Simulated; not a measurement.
# Ti3O3, a composed functional +U: a self-consistent calculation at fixed positions

Program: an electronic-structure code (development build), plane waves with its own PAW datasets. The cell is a known structure type with other elements put in, at an estimated volume. It was generated, and needn't be a real material.

## Input

Lengths are in Å, energies in eV and positions fractional. Keys for the starting density, mixing and convergence are left out.

```yaml
crystal:
  lattice:
    - [4.106632, 0.0, 0.0]
    - [0.0, 4.106632, 0.0]
    - [0.0, 0.0, 4.106632]
  atoms:
    - { symbol: Ti, position: [0.0, 0.5, 0.5] }
    - { symbol: Ti, position: [0.5, 0.0, 0.5] }
    - { symbol: Ti, position: [0.5, 0.5, 0.0] }
    - { symbol: O, position: [0.5, 0.0, 0.0] }
    - { symbol: O, position: [0.0, 0.5, 0.0] }
    - { symbol: O, position: [0.0, 0.0, 0.5] }
kpoints:
  mp_grid: { grid: [5, 5, 5], shift: [0.5, 0.5, 0.5] }
magnetization:
  spin_polarized: false
scf:
  occupations: { method: fermi_dirac }
hamiltonian:
  pseudopotentials: { kind: paw }
  xc: { exchange: slater, correlation: pbe }
  hubbard: { projectors: atomic, sites: [{ species: Ti, l: d, u_eff: 1.14 }] }
basis:
  ecutwfc: 420
```

## Result

- Free energy: -8928.2608 eV per cell, -1488.0435 eV per atom (its zero depends on the PAW datasets)
- Energy extrapolated to zero smearing: -8928.1889 eV per cell
- Valence electrons: 54
- k-points at the start of the run: 10
- Spin: not polarised

Electrons near each atom are the smooth valence density's integral over a sphere (radii in Å: Ti 1.40, O 0.95). The spheres may overlap, only waves up to 11 Å⁻¹ are summed, and the values aren't ionic charges.

| Atom | Electrons |
|---|---|
| Ti 1 | 11.40 |
| Ti 2 | 11.40 |
| Ti 3 | 11.40 |
| O 4 | 5.67 |
| O 5 | 5.67 |
| O 6 | 5.67 |

Eigenvalues of the Hubbard occupation matrices (for one spin):

- Ti 1 3d: 0.27 0.40 0.44 0.44 0.44
- Ti 2 3d: 0.27 0.40 0.44 0.44 0.44
- Ti 3 3d: 0.27 0.40 0.44 0.44 0.44

Long-wave Fourier components of the smooth valence density, as its integral over the cell times exp(-iG·r), in electrons:

| h k l | d, Å | Re | Im |
|---|---|---|---|
| 0 0 1 | 4.107 | -3.83 | 0.00 |
| 0 1 0 | 4.107 | -3.83 | 0.00 |
| 1 0 0 | 4.107 | -3.83 | 0.00 |
| 0 1 1 | 2.904 | -11.1 | 0.00 |
| 0 1 -1 | 2.904 | -11.1 | 0.00 |
| 1 0 1 | 2.904 | -11.1 | 0.00 |
| 1 0 -1 | 2.904 | -11.1 | 0.00 |
| 1 1 0 | 2.904 | -11.1 | 0.00 |
| 1 -1 0 | 2.904 | -11.1 | 0.00 |
| 1 1 1 | 2.371 | 6.56 | 0.00 |
| 1 1 -1 | 2.371 | 6.56 | 0.00 |
| 1 -1 1 | 2.371 | 6.56 | 0.00 |
| 1 -1 -1 | 2.371 | 6.56 | 0.00 |
| 0 0 2 | 2.053 | 24.1 | 0.00 |

This state isn't known to be the ground state.
